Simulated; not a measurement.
# F2Y, a composed functional: a self-consistent calculation at fixed positions

Program: an electronic-structure code (development build), plane waves with its own PAW datasets. The cell is a known structure type with other elements put in, then strained and with its atoms displaced. It was generated, and needn't be a real material.

## Input

Lengths are in Å, energies in eV and positions fractional. Keys for the starting density, mixing and convergence are left out.

```yaml
crystal:
  lattice:
    - [-0.003408, 3.871608, 0.00181]
    - [3.882465, -0.003408, 0.001329]
    - [1.937914, 1.9319, -4.70538]
  atoms:
    - { symbol: F, position: [0.775243, 0.225905, 0.510735] }
    - { symbol: F, position: [0.257168, 0.757604, 0.492088] }
    - { symbol: "Y", position: [0.986202, 0.001321, 0.020399] }
kpoints:
  mp_grid: { grid: [5, 5, 4], shift: [0.5, 0.5, 0.5] }
magnetization:
  spin_polarized: false
scf:
  occupations: { method: cold, width: 0.1692 }
  lower_state_search: "off"
hamiltonian:
  pseudopotentials: { kind: paw }
  xc: { exchange: { rpbe: 0.64, slater: 0.36 }, correlation: pbesol }
basis:
  ecutwfc: 420
```

## Result

- Free energy: -5412.6816 eV per cell, -1804.2272 eV per atom (its zero depends on the PAW datasets)
- Energy extrapolated to zero smearing: -5412.6789 eV per cell
- Valence electrons: 25
- k-points at the start of the run: 50
- Spin: not polarised

Electrons near each atom are the smooth valence density's integral over a sphere (radii in Å: F 0.96, Y 1.40). The spheres may overlap, only waves up to 11 Å⁻¹ are summed, and the values aren't ionic charges.

| Atom | Electrons |
|---|---|
| F 1 | 6.57 |
| F 2 | 6.57 |
| Y 3 | 8.43 |

Long-wave Fourier components of the smooth valence density, as its integral over the cell times exp(-iG·r), in electrons:

| h k l | d, Å | Re | Im |
|---|---|---|---|
| 0 0 1 | 4.707 | -5.73 | -0.85 |
| 0 1 0 | 3.590 | 7.23 | 0.01 |
| 0 1 1 | 3.588 | 5.49 | -0.84 |
| 1 0 0 | 3.582 | 6.71 | 0.46 |
| 1 0 1 | 3.579 | 4.69 | -0.10 |
| 1 -1 0 | 2.744 | -5.53 | 2.03 |
| 1 1 1 | 2.739 | -5.74 | 0.38 |
| 0 1 -1 | 2.441 | 2.56 | 0.40 |
| 0 1 2 | 2.440 | 3.75 | -1.07 |
| 1 0 -1 | 2.439 | 4.07 | 0.86 |
| 1 0 2 | 2.437 | 5.70 | -0.89 |
| 1 -1 -1 | 2.371 | 12.9 | -0.49 |
| 1 -1 1 | 2.370 | 12.8 | -1.59 |
| 1 1 0 | 2.369 | 13.1 | -0.17 |

This state isn't known to be the ground state.
